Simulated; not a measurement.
# Mg2Fe4O8Ge, PBE: a self-consistent calculation at fixed positions

Program: an electronic-structure code (development build), plane waves with its own PAW datasets. The cell is a crystal's, with a point defect. It was generated, and needn't be a real material.

## Input

Lengths are in Å, energies in eV and positions fractional. Keys for the starting density, mixing and convergence are left out.

```yaml
crystal:
  lattice:
    - [0.008965, 4.482033, 4.357205]
    - [4.280681, 0.076971, 4.289199]
    - [4.353537, 4.486882, 0.004116]
  atoms:
    - { symbol: Mg, position: [0.016606, 0.996917, 0.997505] }
    - { symbol: Mg, position: [0.259958, 0.251565, 0.2541] }
    - { symbol: Fe, position: [0.615842, 0.627202, 0.647087] }
    - { symbol: Fe, position: [0.139482, 0.623257, 0.615158] }
    - { symbol: Fe, position: [0.652352, 0.622394, 0.120893] }
    - { symbol: Fe, position: [0.611169, 0.145611, 0.624229] }
    - { symbol: O, position: [0.357139, 0.378138, 0.378192] }
    - { symbol: O, position: [0.3927, 0.87656, 0.859548] }
    - { symbol: O, position: [0.358556, 0.40339, 0.862576] }
    - { symbol: O, position: [0.881145, 0.378988, 0.858071] }
    - { symbol: O, position: [0.879528, 0.379562, 0.372712] }
    - { symbol: O, position: [0.870862, 0.858994, 0.887998] }
    - { symbol: O, position: [0.367954, 0.868514, 0.384228] }
    - { symbol: O, position: [0.87756, 0.906107, 0.364271] }
    - { symbol: Ge, position: [0.945613, 0.128307, 0.289921] }
  symmetry: { detect: false, time_reversal: true }
kpoints:
  mp_grid: { grid: [4, 4, 4], shift: [0.0, 0.0, 0.5] }
magnetization:
  spin_polarized: true
scf:
  occupations: { method: fermi_dirac, width: 0.014 }
  lower_state_search: "off"
hamiltonian:
  pseudopotentials: { kind: paw }
  xc: pbe
total_charge: 2
basis:
  ecutwfc: 420
```

## Result

- Free energy: -30614.0354 eV per cell, -2040.9357 eV per atom (its zero depends on the PAW datasets)
- Energy extrapolated to zero smearing: -30614.0341 eV per cell
- Valence electrons: 144
- k-points at the start of the run: 32
- Spin: collinear
- Total spin moment of the cell: about -8.2 μB

Electrons near each atom are the smooth valence density's integral over a sphere (radii in Å: Mg 1.40, Fe 1.40, O 0.95, Ge 1.40). The spheres may overlap, only waves up to 11 Å⁻¹ are summed, and the values aren't ionic charges. The spin moments are the program's own, from other spheres that don't overlap.

| Atom | Electrons | Spin moment, μB |
|---|---|---|
| Mg 1 | 10.39 | 0.00 |
| Mg 2 | 10.45 | 0.00 |
| Fe 3 | 15.14 | -3.54 |
| Fe 4 | 15.26 | 3.71 |
| Fe 5 | 15.24 | -3.58 |
| Fe 6 | 15.60 | -3.27 |
| O 7 | 5.62 | -0.04 |
| O 8 | 5.61 | -0.33 |
| O 9 | 5.58 | -0.08 |
| O 10 | 5.60 | -0.08 |
| O 11 | 5.85 | -0.10 |
| O 12 | 5.58 | -0.17 |
| O 13 | 5.60 | 0.01 |
| O 14 | 6.22 | -0.01 |
| Ge 15 | 16.52 | 0.01 |

Long-wave Fourier components of the smooth valence density, as its integral over the cell times exp(-iG·r), in electrons:

| h k l | d, Å | Re | Im |
|---|---|---|---|
| 1 1 1 | 5.066 | -19.1 | -19.9 |
| 0 0 1 | 5.062 | -13.6 | 1.32 |
| 1 0 0 | 5.054 | -0.19 | 12.3 |
| 0 1 0 | 4.949 | -4.95 | 1.80 |
| 1 0 1 | 4.445 | 4.10 | -11.2 |
| 1 1 0 | 4.320 | 9.70 | -5.08 |
| 0 1 1 | 4.312 | -10.9 | -4.59 |
| 1 1 2 | 3.124 | 9.07 | 11.4 |
| 2 1 1 | 3.124 | 10.4 | -12.8 |
| 1 0 -1 | 3.075 | 9.12 | 16.3 |
| 0 1 -1 | 3.073 | 19.6 | 13.5 |
| 1 -1 0 | 3.066 | 18.0 | 7.84 |
| 1 2 1 | 3.029 | 4.27 | -3.91 |
| 2 1 2 | 2.688 | 6.68 | -19.5 |

This state isn't known to be the ground state.
